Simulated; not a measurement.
# Sb3Ni6, HSE06: a self-consistent calculation at fixed positions

Program: an electronic-structure code (development build), plane waves with its own PAW datasets. The cell is a known structure type with other elements put in, at an estimated volume. It was generated, and needn't be a real material.

## Input

Lengths are in Å, energies in eV and positions fractional. Keys for the starting density, mixing and convergence are left out.

```yaml
crystal:
  lattice:
    - [3.213126, 5.565294, 0.0]
    - [-3.213126, 5.565294, 0.0]
    - [0.0, 0.0, 3.709436]
  atoms:
    - { symbol: Sb, position: [0.3333, 0.3334, 0.0] }
    - { symbol: Sb, position: [0.6667, 0.6666, 0.0] }
    - { symbol: Ni, position: [0.2575, 0.7425, 0.0] }
    - { symbol: Ni, position: [0.7425, 0.0, 0.0] }
    - { symbol: Ni, position: [0.0, 0.2575, 0.0] }
    - { symbol: Ni, position: [0.5957, 0.4043, 0.5] }
    - { symbol: Ni, position: [0.4043, 0.0, 0.5] }
    - { symbol: Ni, position: [0.0, 0.5957, 0.5] }
    - { symbol: Sb, position: [0.0, 0.0, 0.5] }
kpoints:
  mp_grid: { grid: [2, 2, 4], shift: [0, 0, 0] }
magnetization:
  spin_polarized: false
scf:
  occupations: { method: gaussian, width: 0.0465 }
hamiltonian:
  pseudopotentials: { kind: paw }
  xc: hse06
basis:
  ecutwfc: 420
```

## Result

The hybrid ran on the mesh above. Its free energy and density were then corrected to a 3×3×5 mesh, by adding the change that a PBE run showed between the two meshes.

- Free energy: -54493.3653 eV per cell, -6054.8184 eV per atom (its zero depends on the PAW datasets)
- Valence electrons: 153
- k-points at the start of the run: 9
- Spin: not polarised

Electrons near each atom are the smooth valence density's integral over a sphere (radii in Å: Sb 1.40, Ni 1.38). The spheres may overlap, only waves up to 11 Å⁻¹ are summed, and the values aren't ionic charges.

| Atom | Electrons |
|---|---|
| Sb 1 | 13.41 |
| Sb 2 | 13.41 |
| Ni 3 | 17.92 |
| Ni 4 | 17.92 |
| Ni 5 | 17.92 |
| Ni 6 | 17.55 |
| Ni 7 | 17.55 |
| Ni 8 | 17.55 |
| Sb 9 | 13.49 |

Long-wave Fourier components of the smooth valence density, as its integral over the cell times exp(-iG·r), in electrons:

| h k l | d, Å | Re | Im |
|---|---|---|---|
| 0 1 0 | 5.565 | 4.22 | 0.00 |
| 1 1 0 | 5.565 | 4.23 | 0.00 |
| 1 0 0 | 5.565 | 4.23 | 0.00 |
| 0 0 1 | 3.709 | 10.4 | 0.00 |
| 1 2 0 | 3.213 | -5.62 | 0.44 |
| 1 -1 0 | 3.213 | -5.62 | 0.44 |
| 2 1 0 | 3.213 | -5.62 | -0.44 |
| 0 1 1 | 3.087 | 3.45 | 0.00 |
| 0 1 -1 | 3.087 | 3.45 | 0.00 |
| 1 0 1 | 3.087 | 3.46 | 0.00 |
| 1 0 -1 | 3.087 | 3.46 | 0.00 |
| 1 1 1 | 3.087 | 3.46 | 0.00 |
| 1 1 -1 | 3.087 | 3.46 | 0.00 |
| 0 2 0 | 2.783 | 9.56 | 0.00 |

This state isn't known to be the ground state.
